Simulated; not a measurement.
# Pt3Sn, PBE: a self-consistent calculation at fixed positions

Program: an electronic-structure code (development build), plane waves with its own PAW datasets. The cell matches entry 1523555 of the Crystallography Open Database, at 1.049 times its volume per atom.

## Input

Lengths are in Å, energies in eV and positions fractional. Keys for the starting density, mixing and convergence are left out.

```yaml
crystal:
  lattice:
    - [4.064061, 0.0, 0.0]
    - [0.0, 4.064061, 0.0]
    - [0.0, 0.0, 4.064061]
  atoms:
    - { symbol: Pt, position: [0.0, 0.5, 0.5] }
    - { symbol: Pt, position: [0.5, 0.0, 0.5] }
    - { symbol: Pt, position: [0.5, 0.5, 0.0] }
    - { symbol: Sn, position: [0.0, 0.0, 0.0] }
kpoints:
  mp_grid: { grid: [5, 5, 5], shift: [0.0, 0.0, 0.0] }
magnetization:
  spin_polarized: false
scf:
  occupations: { method: fermi_dirac }
  lower_state_search: "off"
hamiltonian:
  pseudopotentials: { kind: paw }
  xc: pbe
basis:
  ecutwfc: 420
```

## Result

- Free energy: -43594.7673 eV per cell, -10898.6918 eV per atom (its zero depends on the PAW datasets)
- Energy extrapolated to zero smearing: -43594.7453 eV per cell
- Valence electrons: 68
- k-points at the start of the run: 10
- Spin: not polarised

Electrons near each atom are the smooth valence density's integral over a sphere (radii in Å: Pt 1.40, Sn 1.40). The spheres may overlap, only waves up to 11 Å⁻¹ are summed, and the values aren't ionic charges.

| Atom | Electrons |
|---|---|
| Pt 1 | 17.00 |
| Pt 2 | 17.00 |
| Pt 3 | 17.00 |
| Sn 4 | 12.31 |

Long-wave Fourier components of the smooth valence density, as its integral over the cell times exp(-iG·r), in electrons:

| h k l | d, Å | Re | Im |
|---|---|---|---|
| 0 0 1 | 4.064 | -3.48 | 0.00 |
| 0 1 0 | 4.064 | -3.48 | 0.00 |
| 1 0 0 | 4.064 | -3.48 | 0.00 |
| 0 1 1 | 2.874 | -2.62 | 0.00 |
| 0 1 -1 | 2.874 | -2.62 | 0.00 |
| 1 0 1 | 2.874 | -2.62 | 0.00 |
| 1 0 -1 | 2.874 | -2.62 | 0.00 |
| 1 1 0 | 2.874 | -2.62 | 0.00 |
| 1 -1 0 | 2.874 | -2.62 | 0.00 |
| 1 1 1 | 2.346 | 30.9 | 0.00 |
| 1 1 -1 | 2.346 | 30.9 | 0.00 |
| 1 -1 1 | 2.346 | 30.9 | 0.00 |
| 1 -1 -1 | 2.346 | 30.9 | 0.00 |
| 0 0 2 | 2.032 | 25.0 | 0.00 |

This state isn't known to be the ground state.
